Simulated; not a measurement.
# Mn10Dy2, PBE: a self-consistent calculation at fixed positions

Program: an electronic-structure code (development build), plane waves with its own PAW datasets. The cell is a known structure type with other elements put in, at an estimated volume. It was generated, and needn't be a real material.

## Input

Lengths are in Å, energies in eV and positions fractional. Keys for the starting density, mixing and convergence are left out.

```yaml
crystal:
  lattice:
    - [5.18943588, 0.0, 0.0]
    - [-5.18943689, 8.98837576, 0.0]
    - [0.0, 0.0, 4.17351987]
  atoms:
    - { symbol: Mn, position: [0.5, 0.0, 0.5], spin: 4.5 }
    - { symbol: Mn, position: [0.5, 0.5, 0.5], spin: -4.5 }
    - { symbol: Mn, position: [0.5, 0.25, 0.5], spin: 4.5 }
    - { symbol: Mn, position: [0.5, 0.75, 0.5], spin: -4.5 }
    - { symbol: Mn, position: [0.0, 0.25, 0.5], spin: 4.5 }
    - { symbol: Mn, position: [0.0, 0.75, 0.5], spin: -4.5 }
    - { symbol: Mn, position: [0.3333, 0.33335, 0.0], spin: 4.5 }
    - { symbol: Mn, position: [0.3333, 0.83335, 0.0], spin: -4.5 }
    - { symbol: Mn, position: [0.6666, 0.16665, 0.0], spin: 4.5 }
    - { symbol: Mn, position: [0.6666, 0.66665, 0.0], spin: -4.5 }
    - { symbol: Dy, position: [0.0, 0.0, 0.0], spin: 5.0 }
    - { symbol: Dy, position: [0.0, 0.5, 0.0], spin: -5.0 }
kpoints:
  mp_grid: { grid: [4, 2, 4], shift: [0.0, 0.5, 0.0] }
magnetization:
  spin_polarized: true
scf:
  occupations: { method: fermi_dirac }
hamiltonian:
  pseudopotentials: { kind: paw }
  xc: pbe
basis:
  ecutwfc: 420
```

## Result

- Free energy: -60197.5035 eV per cell, -5016.4586 eV per atom (its zero depends on the PAW datasets)
- Energy extrapolated to zero smearing: -60197.0904 eV per cell
- Valence electrons: 190
- k-points at the start of the run: 16 (the crystal's symmetry wasn't imposed)
- Spin: collinear
- Total spin moment of the cell: about 6.0 μB

Electrons near each atom are the smooth valence density's integral over a sphere (radii in Å: Mn 1.40, Dy 1.40). The spheres may overlap, only waves up to 11 Å⁻¹ are summed, and the values aren't ionic charges. The spin moments are the program's own, from other spheres that don't overlap.

| Atom | Electrons | Spin moment, μB |
|---|---|---|
| Mn 1 | 14.58 | -2.34 |
| Mn 2 | 14.58 | -2.34 |
| Mn 3 | 14.58 | -2.38 |
| Mn 4 | 14.58 | -2.38 |
| Mn 5 | 14.58 | -2.38 |
| Mn 6 | 14.58 | -2.38 |
| Mn 7 | 14.55 | 2.67 |
| Mn 8 | 14.55 | 2.67 |
| Mn 9 | 14.55 | 2.67 |
| Mn 10 | 14.55 | 2.67 |
| Dy 11 | 17.80 | 4.81 |
| Dy 12 | 17.80 | 4.81 |

Long-wave Fourier components of the smooth valence density, as its integral over the cell times exp(-iG·r), in electrons:

| h k l | d, Å | Re | Im |
|---|---|---|---|
| 0 2 0 | 4.494 | -18.7 | 0.00 |
| 1 -2 0 | 4.494 | -18.7 | -0.01 |
| 1 0 0 | 4.494 | -18.7 | -0.01 |
| 0 0 1 | 4.173 | 5.99 | 0.00 |
| 0 2 1 | 3.058 | 25.5 | 0.00 |
| 0 2 -1 | 3.058 | 25.5 | 0.00 |
| 1 -2 1 | 3.058 | 25.5 | -0.01 |
| 1 -2 -1 | 3.058 | 25.5 | -0.01 |
| 1 0 1 | 3.058 | 25.5 | -0.01 |
| 1 0 -1 | 3.058 | 25.5 | -0.01 |
| 1 -4 0 | 2.595 | 41.2 | 0.01 |
| 1 2 0 | 2.595 | 41.2 | 0.01 |
| 2 -2 0 | 2.595 | 41.2 | 0.02 |
| 0 4 0 | 2.247 | 52.9 | 0.00 |

This state isn't known to be the ground state. An open f shell has many self-consistent states, and a run often ends in a higher one.
